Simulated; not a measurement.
# F6Rb2Co, PBE +U: a self-consistent calculation at fixed positions

Program: an electronic-structure code (development build), plane waves with its own PAW datasets. The cell matches entry 1532030 of the Crystallography Open Database, at 0.998 times its volume per atom.

## Input

Lengths are in Å, energies in eV and positions fractional. Keys for the starting density, mixing and convergence are left out.

```yaml
crystal:
  lattice:
    - [0.0, 4.22726099, 4.22726099]
    - [4.22726099, 0.0, 4.22726099]
    - [4.22726099, 4.22726099, 0.0]
  atoms:
    - { symbol: F, position: [0.805, 0.195, 0.195] }
    - { symbol: F, position: [0.195, 0.805, 0.195] }
    - { symbol: F, position: [0.195, 0.805, 0.805] }
    - { symbol: F, position: [0.805, 0.195, 0.805] }
    - { symbol: F, position: [0.195, 0.195, 0.805] }
    - { symbol: F, position: [0.805, 0.805, 0.195] }
    - { symbol: Rb, position: [0.25, 0.25, 0.25] }
    - { symbol: Rb, position: [0.75, 0.75, 0.75] }
    - { symbol: Co, position: [0.0, 0.0, 0.0] }
kpoints:
  mp_grid: { grid: [4, 4, 4], shift: [0.0, 0.0, 0.0] }
magnetization:
  spin_polarized: true
scf:
  occupations: { method: cold, width: 0.032 }
hamiltonian:
  pseudopotentials: { kind: paw }
  xc: pbe
  hubbard: { projectors: atomic, sites: [{ species: Co, l: d, u_eff: 4.55 }] }
basis:
  ecutwfc: 420
```

## Result

- Free energy: -16510.0772 eV per cell, -1834.4530 eV per atom (its zero depends on the PAW datasets)
- Energy extrapolated to zero smearing: -16510.0772 eV per cell
- Valence electrons: 77
- k-points at the start of the run: 36 (the crystal's symmetry wasn't imposed)
- Spin: collinear
- Total spin moment of the cell: about 1.0 μB

Electrons near each atom are the smooth valence density's integral over a sphere (radii in Å: F 0.96, Rb 1.40, Co 1.39). The spheres may overlap, only waves up to 11 Å⁻¹ are summed, and the values aren't ionic charges. The spin moments are the program's own, from other spheres that don't overlap.

| Atom | Electrons | Spin moment, μB |
|---|---|---|
| F 1 | 6.82 | 0.01 |
| F 2 | 6.82 | 0.01 |
| F 3 | 6.82 | 0.01 |
| F 4 | 6.82 | 0.01 |
| F 5 | 6.82 | 0.01 |
| F 6 | 6.82 | 0.01 |
| Rb 7 | 7.47 | 0.00 |
| Rb 8 | 7.47 | 0.00 |
| Co 9 | 22.12 | 0.77 |

Eigenvalues of the Hubbard occupation matrices (spin up; spin down):

- Co 9 3d: 0.58 0.58 1.00 1.00 1.00; 0.32 0.54 0.54 0.99 0.99

Long-wave Fourier components of the smooth valence density, as its integral over the cell times exp(-iG·r), in electrons:

| h k l | d, Å | Re | Im |
|---|---|---|---|
| 0 0 1 | 4.881 | 27.7 | 0.00 |
| 0 1 0 | 4.881 | 27.7 | 0.00 |
| 1 0 0 | 4.881 | 27.7 | 0.00 |
| 1 1 1 | 4.881 | 27.7 | 0.00 |
| 0 1 1 | 4.227 | 17.7 | 0.00 |
| 1 0 1 | 4.227 | 17.7 | 0.00 |
| 1 1 0 | 4.227 | 17.7 | 0.00 |
| 1 2 1 | 2.989 | 14.6 | 0.00 |
| 2 1 1 | 2.989 | 14.6 | 0.00 |
| 0 1 -1 | 2.989 | 14.6 | 0.00 |
| 1 0 -1 | 2.989 | 14.6 | 0.00 |
| 1 1 2 | 2.989 | 14.6 | 0.00 |
| 1 -1 0 | 2.989 | 14.6 | 0.00 |
| 0 1 2 | 2.549 | 9.36 | 0.00 |

This state isn't known to be the ground state.
